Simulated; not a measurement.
# Ag2As4Ce2, PBE: a self-consistent calculation at fixed positions

Program: an electronic-structure code (development build), plane waves with its own PAW datasets. The cell is strained, with displaced atoms. It was generated, and needn't be a real material.

## Input

Lengths are in Å, energies in eV and positions fractional. Keys for the starting density, mixing and convergence are left out.

```yaml
crystal:
  lattice:
    - [4.151451, 0.072151, -0.084767]
    - [0.072151, 4.231536, -0.002657]
    - [-0.218819, -0.006858, 10.540757]
  atoms:
    - { symbol: Ag, position: [0.738961, 0.267309, 0.01589] }
    - { symbol: Ag, position: [0.245056, 0.732274, 0.012147] }
    - { symbol: As, position: [0.232769, 0.243392, 0.180142] }
    - { symbol: As, position: [0.742802, 0.738426, 0.826038] }
    - { symbol: Ce, position: [0.231474, 0.241528, 0.736893], spin: 1.0 }
    - { symbol: Ce, position: [0.724154, 0.755169, 0.271977], spin: -1.0 }
    - { symbol: As, position: [0.739688, 0.276059, 0.494462] }
    - { symbol: As, position: [0.220959, 0.747042, 0.498391] }
kpoints:
  mp_grid: { grid: [4, 4, 2], shift: [0.0, 0.5, 0.5] }
magnetization:
  spin_polarized: true
scf:
  occupations: { method: cold, width: 0.0724 }
hamiltonian:
  pseudopotentials: { kind: paw }
  xc: pbe
basis:
  ecutwfc: 420
```

## Result

- Free energy: -47762.6037 eV per cell, -5970.3255 eV per atom (its zero depends on the PAW datasets)
- Energy extrapolated to zero smearing: -47762.6021 eV per cell
- Valence electrons: 122
- k-points at the start of the run: 16
- Spin: collinear
- Total spin moment of the cell: about 0.1 μB

Electrons near each atom are the smooth valence density's integral over a sphere (radii in Å: Ag 1.40, As 1.40, Ce 1.40). The spheres may overlap, only waves up to 11 Å⁻¹ are summed, and the values aren't ionic charges. The spin moments are the program's own, from other spheres that don't overlap.

| Atom | Electrons | Spin moment, μB |
|---|---|---|
| Ag 1 | 18.10 | 0.00 |
| Ag 2 | 18.08 | 0.00 |
| As 3 | 14.12 | 0.01 |
| As 4 | 14.04 | -0.02 |
| Ce 5 | 9.26 | 0.73 |
| Ce 6 | 9.30 | -0.63 |
| As 7 | 13.86 | -0.01 |
| As 8 | 13.86 | -0.01 |

Long-wave Fourier components of the smooth valence density, as its integral over the cell times exp(-iG·r), in electrons:

| h k l | d, Å | Re | Im |
|---|---|---|---|
| 0 0 1 | 10.534 | 17.9 | -4.05 |
| 0 0 2 | 5.267 | 25.9 | -3.05 |
| 0 1 0 | 4.230 | -5.31 | 0.17 |
| 1 0 0 | 4.147 | 1.23 | 0.20 |
| 0 1 -1 | 3.925 | 7.20 | 0.61 |
| 0 1 1 | 3.925 | -9.94 | -0.81 |
| 1 0 -1 | 3.914 | 5.85 | -0.43 |
| 1 0 1 | 3.806 | -9.08 | 0.10 |
| 0 0 3 | 3.511 | -12.9 | -7.84 |
| 1 0 -2 | 3.325 | 19.7 | 2.29 |
| 0 1 -2 | 3.298 | 14.2 | 1.66 |
| 0 1 2 | 3.298 | -24.4 | 0.48 |
| 1 0 2 | 3.195 | -18.1 | -0.69 |
| 1 1 0 | 3.013 | 16.1 | -1.76 |

This state isn't known to be the ground state. An open f shell has many self-consistent states, and a run often ends in a higher one.
